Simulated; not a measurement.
# F6RuSn, r2SCAN: a self-consistent calculation at fixed positions

Program: an electronic-structure code (development build), plane waves with its own PAW datasets. The cell is a known structure type with other elements put in, at an estimated volume. It was generated, and needn't be a real material.

## Input

Lengths are in Å, energies in eV and positions fractional. Keys for the starting density, mixing and convergence are left out.

```yaml
crystal:
  lattice:
    - [2.608535, 4.518115, 0.0]
    - [-2.608535, 4.518115, 0.0]
    - [-2.608535, 1.506035, 4.684858]
  atoms:
    - { symbol: F, position: [0.421, 0.56, 0.249] }
    - { symbol: F, position: [0.019, 0.172, 0.249] }
    - { symbol: F, position: [0.809, 0.77, 0.249] }
    - { symbol: F, position: [0.579, 0.44, 0.751] }
    - { symbol: F, position: [0.981, 0.828, 0.751] }
    - { symbol: F, position: [0.191, 0.23, 0.751] }
    - { symbol: Ru, position: [0.5, 0.0, 0.5] }
    - { symbol: Sn, position: [0.0, 0.0, 0.0] }
kpoints:
  mp_grid: { grid: [4, 5, 4], shift: [0.5, 0.0, 0.0] }
magnetization:
  spin_polarized: false
scf:
  occupations: { method: gaussian, width: 0.091 }
  lower_state_search: "off"
hamiltonian:
  pseudopotentials: { kind: paw }
  xc: r2scan
basis:
  ecutwfc: 500
```

## Result

- Free energy: -16785.9937 eV per cell, -2098.2492 eV per atom (its zero depends on the PAW datasets)
- Energy extrapolated to zero smearing: -16785.9937 eV per cell
- Valence electrons: 72
- k-points at the start of the run: 40
- Spin: not polarised

Electrons near each atom are the smooth valence density's integral over a sphere (radii in Å: F 0.96, Ru 1.40, Sn 1.40). The spheres may overlap, only waves up to 11 Å⁻¹ are summed, and the values aren't ionic charges.

| Atom | Electrons |
|---|---|
| F 1 | 6.71 |
| F 2 | 6.71 |
| F 3 | 6.71 |
| F 4 | 6.71 |
| F 5 | 6.71 |
| F 6 | 6.71 |
| Ru 7 | 14.27 |
| Sn 8 | 12.70 |

Long-wave Fourier components of the smooth valence density, as its integral over the cell times exp(-iG·r), in electrons:

| h k l | d, Å | Re | Im |
|---|---|---|---|
| 0 0 1 | 4.685 | -1.79 | 0.00 |
| 0 1 1 | 4.301 | 3.96 | 0.00 |
| 1 0 0 | 4.301 | 3.96 | 0.00 |
| 1 1 0 | 4.301 | 3.96 | 0.00 |
| 0 1 0 | 3.800 | 16.5 | 0.00 |
| 1 0 -1 | 3.800 | 16.5 | 0.00 |
| 1 1 1 | 3.800 | 16.5 | 0.00 |
| 0 1 2 | 2.774 | 19.9 | 0.00 |
| 1 0 1 | 2.774 | 19.9 | 0.00 |
| 1 1 -1 | 2.774 | 19.9 | 0.00 |
| 1 2 1 | 2.608 | 2.19 | 0.00 |
| 1 -1 -1 | 2.608 | 2.19 | 0.00 |
| 2 1 0 | 2.608 | 2.19 | 0.00 |
| 0 1 -1 | 2.387 | -5.56 | 0.00 |

This state isn't known to be the ground state.
